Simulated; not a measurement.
# Si4Nd2HgS4Cd, r2SCAN: a self-consistent calculation at fixed positions

Program: an electronic-structure code (development build), plane waves with its own PAW datasets. The cell is a stack of two films. It was generated, and needn't be a real material.

## Input

Lengths are in Å, energies in eV and positions fractional. Keys for the starting density, mixing and convergence are left out.

```yaml
crystal:
  lattice:
    - [4.123654, -0.02589, 0.027277]
    - [2.008819, 8.419675, -0.044191]
    - [0.071833, -0.074383, 10.919103]
  atoms:
    - { symbol: Si, position: [0.619732, 0.856075, 0.244984] }
    - { symbol: Si, position: [0.952549, 0.139138, 0.029212] }
    - { symbol: Si, position: [0.035648, 0.953893, 0.173551] }
    - { symbol: Si, position: [0.878498, 0.358423, 0.096602] }
    - { symbol: Nd, position: [0.224324, 0.60607, 0.169205] }
    - { symbol: Nd, position: [0.439462, 0.186204, 0.247064] }
    - { symbol: Hg, position: [0.588678, 0.714196, 0.898069] }
    - { symbol: S, position: [0.359746, 0.746123, 0.39448] }
    - { symbol: S, position: [0.121073, 0.001977, 0.864981] }
    - { symbol: S, position: [0.883983, 0.708173, 0.701484] }
    - { symbol: S, position: [0.417899, 0.421492, 0.895969] }
    - { symbol: Cd, position: [0.569144, 0.226133, 0.539561] }
kpoints:
  mp_grid: { grid: [5, 2, 2], shift: [0.0, 0.0, 0.0] }
magnetization:
  spin_polarized: false
scf:
  occupations: { method: gaussian, width: 0.0806 }
  lower_state_search: standard
hamiltonian:
  pseudopotentials: { kind: paw }
  xc: r2scan
basis:
  ecutwfc: 500
```

## Result

- Free energy: -42956.6817 eV per cell, -3579.7235 eV per atom (its zero depends on the PAW datasets)
- Energy extrapolated to zero smearing: -42956.6136 eV per cell
- Valence electrons: 108
- k-points at the start of the run: 12
- Spin: not polarised

Electrons near each atom are the smooth valence density's integral over a sphere (radii in Å: Si 1.40, Nd 1.40, Hg 1.40, S 1.32, Cd 1.40). The spheres may overlap, only waves up to 11 Å⁻¹ are summed, and the values aren't ionic charges.

| Atom | Electrons |
|---|---|
| Si 1 | 3.57 |
| Si 2 | 3.88 |
| Si 3 | 3.68 |
| Si 4 | 3.56 |
| Nd 5 | 11.52 |
| Nd 6 | 11.61 |
| Hg 7 | 18.48 |
| S 8 | 5.20 |
| S 9 | 5.19 |
| S 10 | 4.99 |
| S 11 | 4.95 |
| Cd 12 | 18.57 |

Long-wave Fourier components of the smooth valence density, as its integral over the cell times exp(-iG·r), in electrons:

| h k l | d, Å | Re | Im |
|---|---|---|---|
| 0 0 1 | 10.918 | 13.7 | -7.98 |
| 0 1 0 | 8.431 | -1.71 | 2.46 |
| 0 1 -1 | 6.717 | 1.06 | 25.5 |
| 0 1 1 | 6.630 | -17.2 | 20.9 |
| 0 0 2 | 5.459 | 0.91 | 3.51 |
| 0 1 -2 | 4.611 | 18.3 | -13.3 |
| 0 1 2 | 4.554 | -20.6 | -9.59 |
| 0 2 0 | 4.216 | -34.1 | -22.7 |
| 1 0 0 | 4.017 | -30.2 | 0.80 |
| 1 1 0 | 3.994 | 3.91 | 11.7 |
| 0 2 -1 | 3.951 | 17.8 | 3.23 |
| 0 2 1 | 3.915 | 7.22 | -6.25 |
| 1 0 1 | 3.789 | -8.02 | -5.83 |
| 1 1 1 | 3.762 | 10.2 | -23.4 |

This state isn't known to be the ground state.
